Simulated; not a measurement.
# Cs2O4, PBE: a self-consistent calculation at fixed positions

Program: an electronic-structure code (development build), plane waves with its own PAW datasets. The cell is disordered. It was generated, and needn't be a real material.

## Input

Lengths are in Å, energies in eV and positions fractional. Keys for the starting density, mixing and convergence are left out.

```yaml
crystal:
  lattice:
    - [5.291748, -0.020189, 0.029827]
    - [-0.222367, 5.714551, -0.027639]
    - [-0.127682, -0.302801, 4.898923]
  atoms:
    - { symbol: Cs, position: [0.734426, 0.361989, 0.853649] }
    - { symbol: Cs, position: [0.222082, 0.890265, 0.085908] }
    - { symbol: O, position: [0.702958, 0.079827, 0.332658] }
    - { symbol: O, position: [0.226305, 0.272447, 0.610369] }
    - { symbol: O, position: [0.082369, 0.514563, 0.437581] }
    - { symbol: O, position: [0.788174, 0.681003, 0.411597] }
kpoints:
  mp_grid: { grid: [4, 3, 4], shift: [0.5, 0.0, 0.5] }
magnetization:
  spin_polarized: false
scf:
  occupations: { method: fermi_dirac }
  lower_state_search: "off"
hamiltonian:
  pseudopotentials: { kind: paw }
  xc: pbe
basis:
  ecutwfc: 420
```

## Result

- Free energy: -13600.8088 eV per cell, -2266.8015 eV per atom (its zero depends on the PAW datasets)
- Energy extrapolated to zero smearing: -13600.6608 eV per cell
- Valence electrons: 42
- k-points at the start of the run: 24
- Spin: not polarised

Electrons near each atom are the smooth valence density's integral over a sphere (radii in Å: Cs 1.40, O 0.95). The spheres may overlap, only waves up to 11 Å⁻¹ are summed, and the values aren't ionic charges.

| Atom | Electrons |
|---|---|
| Cs 1 | 6.71 |
| Cs 2 | 6.69 |
| O 3 | 5.25 |
| O 4 | 5.26 |
| O 5 | 5.22 |
| O 6 | 5.22 |

Long-wave Fourier components of the smooth valence density, as its integral over the cell times exp(-iG·r), in electrons:

| h k l | d, Å | Re | Im |
|---|---|---|---|
| 0 1 0 | 5.701 | -2.89 | -3.53 |
| 1 0 0 | 5.286 | 5.67 | 2.62 |
| 0 0 1 | 4.898 | -8.04 | -4.56 |
| 1 -1 0 | 3.964 | -4.87 | -3.46 |
| 0 1 -1 | 3.844 | -1.97 | 6.50 |
| 1 1 0 | 3.793 | -5.73 | 1.34 |
| 1 0 -1 | 3.635 | -7.56 | -0.24 |
| 0 1 1 | 3.599 | 12.9 | -3.95 |
| 1 0 1 | 3.552 | -0.76 | -2.53 |
| 1 -1 1 | 3.126 | -2.20 | -1.42 |
| 1 1 -1 | 3.091 | 8.80 | -7.50 |
| 1 -1 -1 | 3.039 | -5.13 | -9.75 |
| 1 1 1 | 2.915 | 17.2 | -5.35 |
| 0 2 0 | 2.851 | -0.35 | -1.13 |

This state isn't known to be the ground state.
